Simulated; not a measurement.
# Fe3O8ClPb4, PBE: a self-consistent calculation at fixed positions

Program: an electronic-structure code (development build), plane waves with its own PAW datasets. The cell is strained, with displaced atoms. It was generated, and needn't be a real material.

## Input

Lengths are in Å, energies in eV and positions fractional. Keys for the starting density, mixing and convergence are left out.

```yaml
crystal:
  lattice:
    - [3.906037, 0.07282, 0.039256]
    - [0.07282, 3.966563, -0.074511]
    - [0.153496, -0.291347, 15.265091]
  atoms:
    - { symbol: Fe, position: [0.990483, 0.005589, 0.497201] }
    - { symbol: O, position: [0.008825, 0.51343, 0.501239] }
    - { symbol: O, position: [0.514563, 0.00476, 0.499873] }
    - { symbol: Cl, position: [0.998958, 0.993013, 0.998375] }
    - { symbol: Pb, position: [0.50098, 0.494843, 0.121254] }
    - { symbol: Pb, position: [0.507882, 0.514874, 0.878833] }
    - { symbol: Pb, position: [0.499289, 0.491332, 0.383986] }
    - { symbol: Pb, position: [0.502986, 0.496292, 0.618496] }
    - { symbol: Fe, position: [0.001011, 0.987135, 0.246329] }
    - { symbol: Fe, position: [0.997777, 0.005286, 0.755604] }
    - { symbol: O, position: [0.984861, 0.004536, 0.370257] }
    - { symbol: O, position: [0.004272, 0.002741, 0.627567] }
    - { symbol: O, position: [0.004627, 0.504891, 0.211911] }
    - { symbol: O, position: [0.506842, 0.000994, 0.213104] }
    - { symbol: O, position: [0.001316, 0.496425, 0.788156] }
    - { symbol: O, position: [0.515602, 0.999313, 0.787666] }
kpoints:
  mp_grid: { grid: [5, 5, 2], shift: [0.0, 0.5, 0.0] }
magnetization:
  spin_polarized: false
scf:
  occupations: { method: fermi_dirac }
  lower_state_search: "off"
hamiltonian:
  pseudopotentials: { kind: paw }
  xc: pbe
basis:
  ecutwfc: 420
```

## Result

- Free energy: -66681.3293 eV per cell, -4167.5831 eV per atom (its zero depends on the PAW datasets)
- Energy extrapolated to zero smearing: -66681.0207 eV per cell
- Valence electrons: 159
- k-points at the start of the run: 26
- Spin: not polarised

Electrons near each atom are the smooth valence density's integral over a sphere (radii in Å: Fe 1.40, O 0.95, Cl 1.28, Pb 1.40). The spheres may overlap, only waves up to 11 Å⁻¹ are summed, and the values aren't ionic charges.

| Atom | Electrons |
|---|---|
| Fe 1 | 16.50 |
| O 2 | 5.62 |
| O 3 | 5.64 |
| Cl 4 | 6.19 |
| Pb 5 | 11.89 |
| Pb 6 | 11.90 |
| Pb 7 | 11.77 |
| Pb 8 | 11.76 |
| Fe 9 | 16.00 |
| Fe 10 | 15.93 |
| O 11 | 5.61 |
| O 12 | 5.57 |
| O 13 | 5.60 |
| O 14 | 5.60 |
| O 15 | 5.60 |
| O 16 | 5.61 |

Long-wave Fourier components of the smooth valence density, as its integral over the cell times exp(-iG·r), in electrons:

| h k l | d, Å | Re | Im |
|---|---|---|---|
| 0 0 1 | 15.254 | -22.9 | -0.08 |
| 0 0 2 | 7.627 | -14.5 | 0.93 |
| 0 0 3 | 5.085 | -28.8 | -0.45 |
| 0 1 0 | 3.962 | 16.0 | 0.30 |
| 1 0 0 | 3.903 | 16.0 | 2.60 |
| 0 1 -1 | 3.871 | -14.8 | 1.80 |
| 0 0 4 | 3.814 | 18.3 | 0.57 |
| 1 0 1 | 3.801 | -14.5 | -0.96 |
| 0 1 1 | 3.800 | -13.5 | 1.14 |
| 1 0 -1 | 3.763 | -13.4 | -0.52 |
| 0 1 -2 | 3.573 | -10.4 | -1.62 |
| 1 0 2 | 3.505 | -11.8 | 1.10 |
| 0 1 2 | 3.462 | -11.4 | 0.38 |
| 1 0 -2 | 3.445 | -9.87 | -0.31 |

This state isn't known to be the ground state.
